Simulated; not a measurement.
# F2S2La2, HSE06: a self-consistent calculation at fixed positions

Program: an electronic-structure code (development build), plane waves with its own PAW datasets. The cell is a known structure type with other elements put in, then strained and with its atoms displaced. It was generated, and needn't be a real material.

## Input

Lengths are in Å, energies in eV and positions fractional. Keys for the starting density, mixing and convergence are left out.

```yaml
crystal:
  lattice:
    - [3.863185, 0.008055, 0.042807]
    - [0.008055, 4.213415, -0.031581]
    - [0.074502, -0.054965, 6.916475]
  atoms:
    - { symbol: F, position: [0.744857, 0.247627, 0.005004] }
    - { symbol: F, position: [0.260271, 0.756351, 0.003096] }
    - { symbol: S, position: [0.24611, 0.246514, 0.645819] }
    - { symbol: S, position: [0.754068, 0.758008, 0.359815] }
    - { symbol: La, position: [0.252299, 0.26064, 0.240836] }
    - { symbol: La, position: [0.745216, 0.748287, 0.767835] }
kpoints:
  mp_grid: { grid: [3, 3, 2], shift: [0, 0, 0] }
magnetization:
  spin_polarized: false
scf:
  occupations: { method: fermi_dirac }
hamiltonian:
  pseudopotentials: { kind: paw }
  xc: hse06
total_charge: 1
basis:
  ecutwfc: 420
```

## Result

The hybrid ran on the mesh above. Its free energy and density were then corrected to a 5×4×3 mesh, by adding the change that a PBE run showed between the two meshes.

- Free energy: -15952.8533 eV per cell, -2658.8089 eV per atom (its zero depends on the PAW datasets)
- Valence electrons: 47
- k-points at the start of the run: 10
- Spin: not polarised

Electrons near each atom are the smooth valence density's integral over a sphere (radii in Å: F 0.96, S 1.32, La 1.40). The spheres may overlap, only waves up to 11 Å⁻¹ are summed, and the values aren't ionic charges.

| Atom | Electrons |
|---|---|
| F 1 | 6.73 |
| F 2 | 6.73 |
| S 3 | 5.26 |
| S 4 | 5.26 |
| La 5 | 8.00 |
| La 6 | 8.00 |

Long-wave Fourier components of the smooth valence density, as its integral over the cell times exp(-iG·r), in electrons:

| h k l | d, Å | Re | Im |
|---|---|---|---|
| 0 0 1 | 6.915 | 8.44 | -0.27 |
| 0 1 0 | 4.213 | 0.16 | 0.00 |
| 1 0 0 | 3.862 | -0.66 | 0.01 |
| 0 1 -1 | 3.623 | 5.16 | -0.02 |
| 0 1 1 | 3.573 | -4.74 | 0.39 |
| 0 0 2 | 3.457 | 0.72 | -0.02 |
| 1 0 1 | 3.404 | -5.20 | 0.12 |
| 1 0 -1 | 3.341 | 3.69 | 0.24 |
| 1 1 0 | 2.853 | -1.38 | -0.09 |
| 1 -1 0 | 2.841 | 1.32 | 0.36 |
| 0 1 -2 | 2.693 | 5.83 | 0.14 |
| 1 -1 1 | 2.653 | -12.2 | 0.32 |
| 0 1 2 | 2.652 | -4.71 | 0.26 |
| 1 1 1 | 2.643 | 12.8 | -0.63 |

This state isn't known to be the ground state.
